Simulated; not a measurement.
# Ni2F4, PBE: a self-consistent calculation at fixed positions

Program: an electronic-structure code (development build), plane waves with its own PAW datasets. The cell is a known structure type with other elements put in, at an estimated volume. It was generated, and needn't be a real material.

## Input

Lengths are in Å, energies in eV and positions fractional. Keys for the starting density, mixing and convergence are left out.

```yaml
crystal:
  lattice:
    - [4.77384828, 0.0, 0.0]
    - [0.0, 4.77384828, 0.0]
    - [0.0, 0.0, 3.13809717]
  atoms:
    - { symbol: Ni, position: [0.0, 0.0, 0.0], spin: 2.0 }
    - { symbol: Ni, position: [0.5, 0.5, 0.5], spin: -2.0 }
    - { symbol: F, position: [0.304, 0.304, 0.0] }
    - { symbol: F, position: [0.696, 0.696, 0.0] }
    - { symbol: F, position: [0.804, 0.196, 0.5] }
    - { symbol: F, position: [0.196, 0.804, 0.5] }
kpoints:
  mp_grid: { grid: [4, 4, 6], shift: [0.5, 0.5, 0.5] }
magnetization:
  spin_polarized: true
scf:
  occupations: { method: fermi_dirac }
hamiltonian:
  pseudopotentials: { kind: paw }
  xc: pbe
basis:
  ecutwfc: 420
```

## Result

- Free energy: -14912.0358 eV per cell, -2485.3393 eV per atom (its zero depends on the PAW datasets)
- Energy extrapolated to zero smearing: -14912.0353 eV per cell
- Valence electrons: 64
- k-points at the start of the run: 18
- Spin: collinear
- Total spin moment of the cell: about 0.0 μB

Electrons near each atom are the smooth valence density's integral over a sphere (radii in Å: Ni 1.38, F 0.96). The spheres may overlap, only waves up to 11 Å⁻¹ are summed, and the values aren't ionic charges. The spin moments are the program's own, from other spheres that don't overlap.

| Atom | Electrons | Spin moment, μB |
|---|---|---|
| Ni 1 | 17.40 | 1.62 |
| Ni 2 | 17.40 | -1.62 |
| F 3 | 6.71 | -0.04 |
| F 4 | 6.71 | -0.04 |
| F 5 | 6.71 | 0.04 |
| F 6 | 6.71 | 0.04 |

Long-wave Fourier components of the smooth valence density, as its integral over the cell times exp(-iG·r), in electrons:

| h k l | d, Å | Re | Im |
|---|---|---|---|
| 1 1 0 | 3.376 | 30.6 | 0.00 |
| 1 -1 0 | 3.376 | 30.6 | 0.00 |
| 0 1 1 | 2.622 | 18.4 | 0.00 |
| 0 1 -1 | 2.622 | 18.4 | 0.00 |
| 1 0 1 | 2.622 | 18.4 | 0.00 |
| 1 0 -1 | 2.622 | 18.4 | 0.00 |
| 0 2 0 | 2.387 | 9.24 | 0.00 |
| 2 0 0 | 2.387 | 9.24 | 0.00 |
| 1 1 1 | 2.298 | -16.2 | 0.00 |
| 1 1 -1 | 2.298 | -16.2 | 0.00 |
| 1 -1 1 | 2.298 | 16.2 | 0.00 |
| 1 -1 -1 | 2.298 | 16.2 | 0.00 |
| 1 2 0 | 2.135 | 10.1 | 0.00 |
| 1 -2 0 | 2.135 | -10.1 | 0.00 |

This state isn't known to be the ground state.
